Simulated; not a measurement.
# H4Na2N2, HSE06: a self-consistent calculation at fixed positions

Program: an electronic-structure code (development build), plane waves with its own PAW datasets. The cell is a known structure type with other elements put in, at an estimated volume. It was generated, and needn't be a real material.

## Input

Lengths are in Å, energies in eV and positions fractional. Keys for the starting density, mixing and convergence are left out.

```yaml
crystal:
  lattice:
    - [4.079948, 0.0, 0.0]
    - [0.0, 3.473205, 0.0]
    - [-0.559476, 0.0, 5.507966]
  atoms:
    - { symbol: H, position: [0.29, 0.04, 0.88] }
    - { symbol: H, position: [0.71, 0.54, 0.12] }
    - { symbol: H, position: [0.71, 0.96, 0.12] }
    - { symbol: H, position: [0.29, 0.46, 0.88] }
    - { symbol: Na, position: [0.228, 0.25, 0.295] }
    - { symbol: Na, position: [0.772, 0.75, 0.705] }
    - { symbol: "N", position: [0.289, 0.25, 0.778] }
    - { symbol: "N", position: [0.711, 0.75, 0.222] }
kpoints:
  mp_grid: { grid: [3, 4, 2], shift: [0, 0, 0] }
magnetization:
  spin_polarized: false
scf:
  occupations: { method: gaussian, width: 0.0236 }
hamiltonian:
  pseudopotentials: { kind: paw }
  xc: hse06
basis:
  ecutwfc: 420
```

## Result

The hybrid ran on the mesh above. Its free energy and density were then corrected to a 5×5×3 mesh, by adding the change that a PBE run showed between the two meshes.

- Free energy: -3805.9270 eV per cell, -475.7409 eV per atom (its zero depends on the PAW datasets)
- Valence electrons: 32
- k-points at the start of the run: 12
- Spin: not polarised

Electrons near each atom are the smooth valence density's integral over a sphere (radii in Å: H 0.66, Na 1.40, N 1.02). The spheres may overlap, only waves up to 11 Å⁻¹ are summed, and the values aren't ionic charges.

| Atom | Electrons |
|---|---|
| H 1 | 1.19 |
| H 2 | 1.19 |
| H 3 | 1.19 |
| H 4 | 1.19 |
| Na 5 | 8.24 |
| Na 6 | 8.24 |
| N 7 | 5.45 |
| N 8 | 5.45 |

Long-wave Fourier components of the smooth valence density, as its integral over the cell times exp(-iG·r), in electrons:

| h k l | d, Å | Re | Im |
|---|---|---|---|
| 0 0 1 | 5.508 | -0.53 | 0.00 |
| 1 0 0 | 4.059 | -0.74 | 0.00 |
| 1 0 -1 | 3.438 | 2.80 | 0.00 |
| 1 0 1 | 3.120 | -5.59 | 0.00 |
| 0 1 1 | 2.938 | -5.09 | 0.00 |
| 0 1 -1 | 2.938 | 5.09 | 0.00 |
| 0 0 2 | 2.754 | -17.0 | 0.00 |
| 1 1 0 | 2.639 | -19.3 | 0.00 |
| 1 -1 0 | 2.639 | 19.3 | 0.00 |
| 1 1 -1 | 2.443 | 5.13 | 0.00 |
| 1 -1 -1 | 2.443 | -5.13 | 0.00 |
| 1 0 -2 | 2.394 | -10.2 | 0.00 |
| 1 1 1 | 2.321 | -0.91 | 0.00 |
| 1 -1 1 | 2.321 | 0.91 | 0.00 |

This state isn't known to be the ground state.
